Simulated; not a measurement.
# Sn2Nb2RhCo, PBE: a self-consistent calculation at fixed positions

Program: an electronic-structure code (development build), plane waves with its own PAW datasets. The cell is a crystal's, with a point defect. It was generated, and needn't be a real material.

## Input

Lengths are in Å, energies in eV and positions fractional. Keys for the starting density, mixing and convergence are left out.

```yaml
crystal:
  lattice:
    - [-3.062595, 0.021735, 2.977188]
    - [3.097042, -0.03173, 3.011636]
    - [-0.053465, 6.11836, -0.009995]
  atoms:
    - { symbol: Sn, position: [0.996421, 0.482763, 0.244839] }
    - { symbol: Sn, position: [0.510022, 0.007384, 0.757687] }
    - { symbol: Nb, position: [0.004346, 0.005101, 0.983527] }
    - { symbol: Nb, position: [0.5259, 0.486573, 0.545846] }
    - { symbol: Rh, position: [0.039699, 0.99117, 0.48588] }
    - { symbol: Co, position: [0.485318, 0.490298, 0.993696] }
kpoints:
  mp_grid: { grid: [4, 4, 3], shift: [0.0, 0.5, 0.5] }
magnetization:
  spin_polarized: false
scf:
  occupations: { method: fermi_dirac }
  lower_state_search: "off"
hamiltonian:
  pseudopotentials: { kind: paw }
  xc: pbe
basis:
  ecutwfc: 420
```

## Result

- Free energy: -32678.1286 eV per cell, -5446.3548 eV per atom (its zero depends on the PAW datasets)
- Energy extrapolated to zero smearing: -32678.0154 eV per cell
- Valence electrons: 88
- k-points at the start of the run: 24
- Spin: not polarised

Electrons near each atom are the smooth valence density's integral over a sphere (radii in Å: Sn 1.40, Nb 1.40, Rh 1.40, Co 1.39). The spheres may overlap, only waves up to 11 Å⁻¹ are summed, and the values aren't ionic charges.

| Atom | Electrons |
|---|---|
| Sn 1 | 12.77 |
| Sn 2 | 13.06 |
| Nb 3 | 11.42 |
| Nb 4 | 11.40 |
| Rh 5 | 16.34 |
| Co 6 | 16.67 |

Long-wave Fourier components of the smooth valence density, as its integral over the cell times exp(-iG·r), in electrons:

| h k l | d, Å | Re | Im |
|---|---|---|---|
| 0 0 1 | 6.118 | 2.02 | 3.49 |
| 0 1 0 | 4.318 | -0.97 | -2.86 |
| 1 0 0 | 4.269 | -1.34 | -2.54 |
| 0 1 -1 | 3.552 | -9.77 | -16.6 |
| 1 0 1 | 3.517 | -10.9 | -21.1 |
| 0 1 1 | 3.504 | -10.3 | 14.1 |
| 1 0 -1 | 3.485 | -9.06 | 21.6 |
| 1 -1 0 | 3.079 | 20.2 | -3.70 |
| 0 0 2 | 3.059 | 19.3 | 0.86 |
| 1 1 0 | 2.994 | 20.1 | -1.25 |
| 1 -1 1 | 2.770 | 3.06 | 6.88 |
| 1 -1 -1 | 2.732 | 1.74 | 2.84 |
| 1 1 -1 | 2.693 | 3.78 | 1.82 |
| 1 1 1 | 2.686 | -0.02 | 5.72 |

This state isn't known to be the ground state.
